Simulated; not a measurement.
# La2Ag2Se2F2, PBE: a self-consistent calculation at fixed positions

Program: an electronic-structure code (development build), plane waves with its own PAW datasets. The cell is a known structure type with other elements put in, at an estimated volume. It was generated, and needn't be a real material.

## Input

Lengths are in Å, energies in eV and positions fractional. Keys for the starting density, mixing and convergence are left out.

```yaml
crystal:
  lattice:
    - [4.084852, 0.0, 0.0]
    - [0.0, 4.084852, 0.0]
    - [0.0, 0.0, 9.064262]
  atoms:
    - { symbol: La, position: [0.25, 0.25, 0.34758] }
    - { symbol: La, position: [0.75, 0.75, 0.65242] }
    - { symbol: Ag, position: [0.75, 0.25, 0.0] }
    - { symbol: Ag, position: [0.25, 0.75, 0.0] }
    - { symbol: Se, position: [0.75, 0.75, 0.1968] }
    - { symbol: Se, position: [0.25, 0.25, 0.8032] }
    - { symbol: F, position: [0.75, 0.25, 0.5] }
    - { symbol: F, position: [0.25, 0.75, 0.5] }
kpoints:
  mp_grid: { grid: [5, 5, 2], shift: [0.5, 0.5, 0.5] }
magnetization:
  spin_polarized: false
scf:
  occupations: { method: cold, width: 0.0103 }
  lower_state_search: "off"
hamiltonian:
  pseudopotentials: { kind: paw }
  xc: pbe
basis:
  ecutwfc: 420
```

## Result

- Free energy: -40244.7465 eV per cell, -5030.5933 eV per atom (its zero depends on the PAW datasets)
- Energy extrapolated to zero smearing: -40244.7462 eV per cell
- Valence electrons: 106
- k-points at the start of the run: 6
- Spin: not polarised

Electrons near each atom are the smooth valence density's integral over a sphere (radii in Å: La 1.40, Ag 1.40, Se 1.40, F 0.96). The spheres may overlap, only waves up to 11 Å⁻¹ are summed, and the values aren't ionic charges.

| Atom | Electrons |
|---|---|
| La 1 | 8.25 |
| La 2 | 8.25 |
| Ag 3 | 18.13 |
| Ag 4 | 18.13 |
| Se 5 | 15.13 |
| Se 6 | 15.13 |
| F 7 | 6.76 |
| F 8 | 6.76 |

Long-wave Fourier components of the smooth valence density, as its integral over the cell times exp(-iG·r), in electrons:

| h k l | d, Å | Re | Im |
|---|---|---|---|
| 0 0 1 | 9.064 | 21.5 | 0.00 |
| 0 0 2 | 4.532 | 18.3 | 0.00 |
| 0 1 1 | 3.724 | 14.3 | 0.00 |
| 0 1 -1 | 3.724 | -14.3 | 0.00 |
| 1 0 1 | 3.724 | 14.3 | 0.00 |
| 1 0 -1 | 3.724 | -14.3 | 0.00 |
| 0 1 2 | 3.034 | 21.2 | 0.00 |
| 0 1 -2 | 3.034 | -21.2 | 0.00 |
| 1 0 2 | 3.034 | 21.2 | 0.00 |
| 1 0 -2 | 3.034 | -21.2 | 0.00 |
| 0 0 3 | 3.021 | 4.05 | 0.00 |
| 1 1 0 | 2.888 | 6.49 | 0.00 |
| 1 -1 0 | 2.888 | -6.49 | 0.00 |
| 1 1 1 | 2.752 | 10.5 | 0.00 |

This state isn't known to be the ground state.
